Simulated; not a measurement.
# H2Br2Hg2, PBE: a self-consistent calculation at fixed positions

Program: an electronic-structure code (development build), plane waves with its own PAW datasets. The cell is a known structure type with other elements put in, then strained and with its atoms displaced. It was generated, and needn't be a real material.

## Input

Lengths are in Å, energies in eV and positions fractional. Keys for the starting density, mixing and convergence are left out.

```yaml
crystal:
  lattice:
    - [3.953513, 0.023841, -0.033206]
    - [0.023841, 3.999943, -0.03656]
    - [-0.063743, -0.070181, 7.701153]
  atoms:
    - { symbol: H, position: [0.999882, 0.477422, 0.179067], spin: 0.1667 }
    - { symbol: H, position: [0.513772, 0.003694, 0.816137], spin: 0.1667 }
    - { symbol: Br, position: [0.001586, 0.51416, 0.620842], spin: 0.1667 }
    - { symbol: Br, position: [0.517641, 0.995825, 0.393315], spin: 0.1667 }
    - { symbol: Hg, position: [0.999299, 0.000881, 0.006271], spin: 0.1667 }
    - { symbol: Hg, position: [0.529153, 0.502677, 0.005061], spin: 0.1667 }
kpoints:
  mp_grid: { grid: [5, 5, 3], shift: [0.5, 0.0, 0.5] }
magnetization:
  spin_polarized: true
scf:
  occupations: { method: fermi_dirac, width: 0.0489 }
hamiltonian:
  pseudopotentials: { kind: paw }
  xc: pbe
basis:
  ecutwfc: 420
total_charge: 1.0
```

## Result

- Free energy: -33227.3419 eV per cell, -5537.8903 eV per atom (its zero depends on the PAW datasets)
- Energy extrapolated to zero smearing: -33227.3269 eV per cell
- Valence electrons: 55
- k-points at the start of the run: 38
- Spin: collinear
- Total spin moment of the cell: about 1.2 μB

Electrons near each atom are the smooth valence density's integral over a sphere (radii in Å: H 0.66, Br 1.40, Hg 1.40). The spheres may overlap, only waves up to 11 Å⁻¹ are summed, and the values aren't ionic charges. The spin moments are the program's own, from other spheres that don't overlap.

| Atom | Electrons | Spin moment, μB |
|---|---|---|
| H 1 | 0.44 | 0.00 |
| H 2 | 0.42 | -0.01 |
| Br 3 | 5.68 | 0.56 |
| Br 4 | 5.67 | 0.58 |
| Hg 5 | 18.44 | -0.01 |
| Hg 6 | 18.44 | -0.01 |

Long-wave Fourier components of the smooth valence density, as its integral over the cell times exp(-iG·r), in electrons:

| h k l | d, Å | Re | Im |
|---|---|---|---|
| 0 0 1 | 7.699 | 28.2 | -0.89 |
| 0 1 0 | 3.999 | 0.02 | 0.53 |
| 1 0 0 | 3.953 | 0.28 | 3.28 |
| 0 0 2 | 3.850 | 29.6 | -2.22 |
| 0 1 -1 | 3.576 | -0.01 | 3.55 |
| 1 0 -1 | 3.540 | 0.14 | -1.07 |
| 0 1 1 | 3.523 | -0.46 | -3.86 |
| 1 0 1 | 3.493 | 0.75 | 5.75 |
| 1 1 0 | 2.828 | 17.5 | -1.94 |
| 0 1 -2 | 2.799 | 0.29 | -5.17 |
| 1 -1 0 | 2.795 | 17.4 | -1.58 |
| 1 0 -2 | 2.781 | -0.04 | 7.82 |
| 0 1 2 | 2.749 | 0.47 | 5.36 |
| 1 0 2 | 2.735 | -0.36 | -3.30 |

This state isn't known to be the ground state.
